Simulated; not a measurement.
# PdSe2F8Na2, r2SCAN: a self-consistent calculation at fixed positions

Program: an electronic-structure code (development build), plane waves with its own PAW datasets. The cell is a known structure type with other elements put in, then strained and with its atoms displaced. It was generated, and needn't be a real material.

## Input

Lengths are in Å, energies in eV and positions fractional. Keys for the starting density, mixing and convergence are left out.

```yaml
crystal:
  lattice:
    - [5.056547, -0.013134, 0.023963]
    - [2.002376, 5.787715, 0.011182]
    - [0.523524, 1.976304, 7.018935]
  atoms:
    - { symbol: Pd, position: [0.506721, 0.987972, 0.510504], spin: 1.0 }
    - { symbol: Se, position: [0.11535, 0.679266, 0.726803] }
    - { symbol: Se, position: [0.87855, 0.310178, 0.289397] }
    - { symbol: F, position: [0.293875, 0.788891, 0.496776] }
    - { symbol: F, position: [0.742691, 0.224081, 0.504004] }
    - { symbol: F, position: [0.107977, 0.870062, 0.847356] }
    - { symbol: F, position: [0.886399, 0.14925, 0.114301] }
    - { symbol: F, position: [0.283339, 0.414122, 0.808638] }
    - { symbol: F, position: [0.717168, 0.603971, 0.186902] }
    - { symbol: F, position: [0.183386, 0.318069, 0.35612] }
    - { symbol: F, position: [0.782881, 0.704965, 0.661508] }
    - { symbol: Na, position: [0.804002, 0.274976, 0.820158] }
    - { symbol: Na, position: [0.20218, 0.723886, 0.192928] }
kpoints:
  mp_grid: { grid: [4, 3, 3], shift: [0.0, 0.5, 0.0] }
magnetization:
  spin_polarized: true
scf:
  occupations: { method: fermi_dirac }
hamiltonian:
  pseudopotentials: { kind: paw }
  xc: r2scan
basis:
  ecutwfc: 500
```

## Result

- Free energy: -27380.5079 eV per cell, -2106.1929 eV per atom (its zero depends on the PAW datasets)
- Energy extrapolated to zero smearing: -27380.4752 eV per cell
- Valence electrons: 124
- k-points at the start of the run: 19
- Spin: collinear
- Total spin moment of the cell: about 0.1 μB

Electrons near each atom are the smooth valence density's integral over a sphere (radii in Å: Pd 1.40, Se 1.40, F 0.96, Na 1.40). The spheres may overlap, only waves up to 11 Å⁻¹ are summed, and the values aren't ionic charges. The spin moments are the program's own, from other spheres that don't overlap.

| Atom | Electrons | Spin moment, μB |
|---|---|---|
| Pd 1 | 17.73 | 0.02 |
| Se 2 | 18.30 | -0.08 |
| Se 3 | 17.65 | 0.12 |
| F 4 | 6.85 | -0.06 |
| F 5 | 6.88 | 0.05 |
| F 6 | 6.90 | -0.06 |
| F 7 | 6.81 | 0.06 |
| F 8 | 7.01 | -0.07 |
| F 9 | 6.84 | 0.07 |
| F 10 | 6.88 | 0.07 |
| F 11 | 6.89 | -0.05 |
| Na 12 | 8.33 | 0.00 |
| Na 13 | 8.19 | 0.00 |

Long-wave Fourier components of the smooth valence density, as its integral over the cell times exp(-iG·r), in electrons:

| h k l | d, Å | Re | Im |
|---|---|---|---|
| 0 0 1 | 7.016 | -22.9 | 2.60 |
| 0 1 0 | 5.575 | -1.97 | 1.19 |
| 0 1 1 | 5.090 | -33.0 | 0.40 |
| 1 0 0 | 4.782 | 18.2 | 1.78 |
| 1 1 0 | 4.380 | 13.7 | -2.73 |
| 1 1 1 | 4.097 | -9.00 | 1.36 |
| 1 0 -1 | 3.984 | 6.75 | 0.43 |
| 1 0 1 | 3.920 | 27.9 | 0.05 |
| 0 1 -1 | 3.881 | 6.92 | -2.21 |
| 0 0 2 | 3.508 | -20.1 | 1.08 |
| 1 1 -1 | 3.424 | 44.2 | 3.54 |
| 0 1 2 | 3.417 | 55.4 | -6.90 |
| 1 -1 0 | 3.167 | -40.2 | 4.72 |
| 1 -1 -1 | 3.085 | 6.43 | -3.12 |

This state isn't known to be the ground state.
